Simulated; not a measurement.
# SbTe2O6Tb, PBE: a self-consistent calculation at fixed positions

Program: an electronic-structure code (development build), plane waves with its own PAW datasets. The cell is a known structure type with other elements put in, then strained and with its atoms displaced. It was generated, and needn't be a real material.

## Input

Lengths are in Å, energies in eV and positions fractional. Keys for the starting density, mixing and convergence are left out.

```yaml
crystal:
  lattice:
    - [0.189204, 4.095471, 4.247302]
    - [4.38297, 0.096271, 4.340235]
    - [4.398595, 4.204027, 0.080647]
  atoms:
    - { symbol: Sb, position: [0.958317, 0.031101, 0.999516] }
    - { symbol: Te, position: [0.24352, 0.221104, 0.240254] }
    - { symbol: Te, position: [0.776598, 0.734627, 0.737561] }
    - { symbol: O, position: [0.740885, 0.261873, 0.242266] }
    - { symbol: O, position: [0.249112, 0.744579, 0.238375] }
    - { symbol: O, position: [0.251947, 0.765331, 0.773087] }
    - { symbol: O, position: [0.771619, 0.257886, 0.739041] }
    - { symbol: O, position: [0.187204, 0.246168, 0.789939] }
    - { symbol: O, position: [0.789197, 0.765651, 0.246228] }
    - { symbol: Tb, position: [0.526661, 0.471853, 0.498427] }
kpoints:
  mp_grid: { grid: [4, 4, 4], shift: [0.0, 0.5, 0.5] }
magnetization:
  spin_polarized: false
scf:
  occupations: { method: fermi_dirac, width: 0.0197 }
  lower_state_search: "off"
hamiltonian:
  pseudopotentials: { kind: paw }
  xc: pbe
basis:
  ecutwfc: 420
```

## Result

- Free energy: -33780.7619 eV per cell, -3378.0762 eV per atom (its zero depends on the PAW datasets)
- Energy extrapolated to zero smearing: -33780.7507 eV per cell
- Valence electrons: 102
- k-points at the start of the run: 32
- Spin: not polarised

Electrons near each atom are the smooth valence density's integral over a sphere (radii in Å: Sb 1.40, Te 1.40, O 0.95, Tb 1.40). The spheres may overlap, only waves up to 11 Å⁻¹ are summed, and the values aren't ionic charges.

| Atom | Electrons |
|---|---|
| Sb 1 | 14.13 |
| Te 2 | 13.67 |
| Te 3 | 13.66 |
| O 4 | 5.67 |
| O 5 | 5.53 |
| O 6 | 5.50 |
| O 7 | 5.80 |
| O 8 | 5.65 |
| O 9 | 5.65 |
| Tb 10 | 17.24 |

Long-wave Fourier components of the smooth valence density, as its integral over the cell times exp(-iG·r), in electrons:

| h k l | d, Å | Re | Im |
|---|---|---|---|
| 1 1 1 | 5.004 | -1.63 | -0.34 |
| 0 0 1 | 4.885 | -1.24 | -0.37 |
| 0 1 0 | 4.853 | -2.17 | -4.78 |
| 1 0 0 | 4.717 | 2.58 | 5.48 |
| 0 1 1 | 4.290 | 12.3 | -3.78 |
| 1 1 0 | 4.251 | 13.2 | -2.67 |
| 1 0 1 | 4.098 | 11.3 | -0.29 |
| 1 2 1 | 3.083 | 29.8 | 9.07 |
| 1 1 2 | 3.038 | 29.8 | 4.03 |
| 1 0 -1 | 2.960 | 29.8 | -5.55 |
| 0 1 -1 | 2.957 | 29.2 | 1.19 |
| 2 1 1 | 2.944 | 29.5 | 2.38 |
| 1 -1 0 | 2.893 | 26.8 | -3.18 |
| 1 2 2 | 2.639 | 0.92 | -1.82 |

This state isn't known to be the ground state.
